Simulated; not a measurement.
# Rh3O2, r2SCAN: a self-consistent calculation at fixed positions

Program: an electronic-structure code (development build), plane waves with its own PAW datasets. The cell is a crystal's, with a point defect. It was generated, and needn't be a real material.

## Input

Lengths are in Å, energies in eV and positions fractional. Keys for the starting density, mixing and convergence are left out.

```yaml
crystal:
  lattice:
    - [-5.081664, 2.532093, 2.544271]
    - [2.538383, 0.000331, 2.539043]
    - [2.542987, 2.540676, -0.004272]
  atoms:
    - { symbol: Rh, position: [0.126384, 0.391486, 0.37299] }
    - { symbol: Rh, position: [0.615413, 0.862954, 0.878864] }
    - { symbol: Rh, position: [0.37576, 0.137765, 0.135042] }
    - { symbol: O, position: [0.993527, 0.002495, 0.995976] }
    - { symbol: O, position: [0.499846, 0.506042, 0.509457] }
kpoints:
  mp_grid: { grid: [3, 6, 6], shift: [0.0, 0.5, 0.5] }
magnetization:
  spin_polarized: false
scf:
  occupations: { method: fermi_dirac }
  lower_state_search: "off"
hamiltonian:
  pseudopotentials: { kind: paw }
  xc: r2scan
basis:
  ecutwfc: 500
```

## Result

- Free energy: -20374.9400 eV per cell, -4074.9880 eV per atom (its zero depends on the PAW datasets)
- Energy extrapolated to zero smearing: -20374.8465 eV per cell
- Valence electrons: 63
- k-points at the start of the run: 54
- Spin: not polarised

Electrons near each atom are the smooth valence density's integral over a sphere (radii in Å: Rh 1.40, O 0.95). The spheres may overlap, only waves up to 11 Å⁻¹ are summed, and the values aren't ionic charges.

| Atom | Electrons |
|---|---|
| Rh 1 | 16.23 |
| Rh 2 | 16.32 |
| Rh 3 | 16.65 |
| O 4 | 5.55 |
| O 5 | 5.66 |

Long-wave Fourier components of the smooth valence density, as its integral over the cell times exp(-iG·r), in electrons:

| h k l | d, Å | Re | Im |
|---|---|---|---|
| 1 0 0 | 5.864 | -11.2 | -11.0 |
| 0 0 1 | 3.065 | 7.52 | -8.03 |
| 0 1 0 | 3.064 | 5.73 | -6.75 |
| 1 -1 -1 | 3.064 | 9.34 | -7.34 |
| 1 0 -1 | 2.938 | 8.51 | 10.8 |
| 2 0 0 | 2.932 | 9.75 | -10.0 |
| 0 1 1 | 2.932 | 7.42 | 10.2 |
| 1 -1 0 | 2.931 | 8.50 | 10.9 |
| 1 1 0 | 2.541 | -19.5 | 0.53 |
| 2 -1 -1 | 2.541 | -19.6 | -1.85 |
| 1 0 1 | 2.538 | -19.7 | 0.29 |
| 2 0 -1 | 2.335 | -4.98 | 4.54 |
| 1 1 1 | 2.329 | -3.57 | 5.89 |
| 2 -1 0 | 2.329 | -6.40 | 5.86 |

This state isn't known to be the ground state.
